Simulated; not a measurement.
# Bi2O4ClGd, r2SCAN: a self-consistent calculation at fixed positions

Program: an electronic-structure code (development build), plane waves with its own PAW datasets. The cell matches entry 1526493 of the Crystallography Open Database, at 1.047 times its volume per atom.

## Input

Lengths are in Å, energies in eV and positions fractional. Keys for the starting density, mixing and convergence are left out.

```yaml
crystal:
  lattice:
    - [3.935534, 0.0, 0.0]
    - [0.0, 3.935534, 0.0]
    - [0.0, 0.0, 9.059507]
  atoms:
    - { symbol: Bi, position: [0.5, 0.5, 0.7176] }
    - { symbol: Bi, position: [0.5, 0.5, 0.2824] }
    - { symbol: O, position: [0.5, 0.0, 0.843] }
    - { symbol: O, position: [0.0, 0.5, 0.843] }
    - { symbol: O, position: [0.5, 0.0, 0.157] }
    - { symbol: O, position: [0.0, 0.5, 0.157] }
    - { symbol: Cl, position: [0.0, 0.0, 0.5] }
    - { symbol: Gd, position: [0.0, 0.0, 0.0] }
kpoints:
  mp_grid: { grid: [5, 5, 2], shift: [0.0, 0.0, 0.0] }
magnetization:
  spin_polarized: false
scf:
  occupations: { method: fermi_dirac, width: 0.0102 }
  lower_state_search: standard
hamiltonian:
  pseudopotentials: { kind: paw }
  xc: r2scan
basis:
  ecutwfc: 500
```

## Result

- Free energy: -37524.4204 eV per cell, -4690.5526 eV per atom (its zero depends on the PAW datasets)
- Energy extrapolated to zero smearing: -37524.4174 eV per cell
- Valence electrons: 79
- k-points at the start of the run: 26 (the crystal's symmetry wasn't imposed)
- Spin: not polarised

Electrons near each atom are the smooth valence density's integral over a sphere (radii in Å: Bi 1.40, O 0.95, Cl 1.28, Gd 1.40). The spheres may overlap, only waves up to 11 Å⁻¹ are summed, and the values aren't ionic charges.

| Atom | Electrons |
|---|---|
| Bi 1 | 12.63 |
| Bi 2 | 12.63 |
| O 3 | 5.69 |
| O 4 | 5.69 |
| O 5 | 5.69 |
| O 6 | 5.69 |
| Cl 7 | 6.20 |
| Gd 8 | 15.73 |

Long-wave Fourier components of the smooth valence density, as its integral over the cell times exp(-iG·r), in electrons:

| h k l | d, Å | Re | Im |
|---|---|---|---|
| 0 0 1 | 9.059 | 17.5 | 0.00 |
| 0 0 2 | 4.530 | -9.35 | 0.00 |
| 0 1 0 | 3.936 | -2.14 | 0.00 |
| 1 0 0 | 3.936 | -2.16 | 0.00 |
| 0 1 1 | 3.610 | 11.5 | 0.00 |
| 0 1 -1 | 3.610 | 11.5 | 0.00 |
| 1 0 1 | 3.610 | 11.5 | 0.00 |
| 1 0 -1 | 3.610 | 11.5 | 0.00 |
| 0 0 3 | 3.020 | -1.90 | 0.00 |
| 0 1 2 | 2.971 | 28.1 | 0.00 |
| 0 1 -2 | 2.971 | 28.0 | 0.00 |
| 1 0 2 | 2.971 | 28.1 | 0.00 |
| 1 0 -2 | 2.971 | 28.1 | 0.00 |
| 1 1 0 | 2.783 | 10.1 | 0.00 |

This state isn't known to be the ground state.
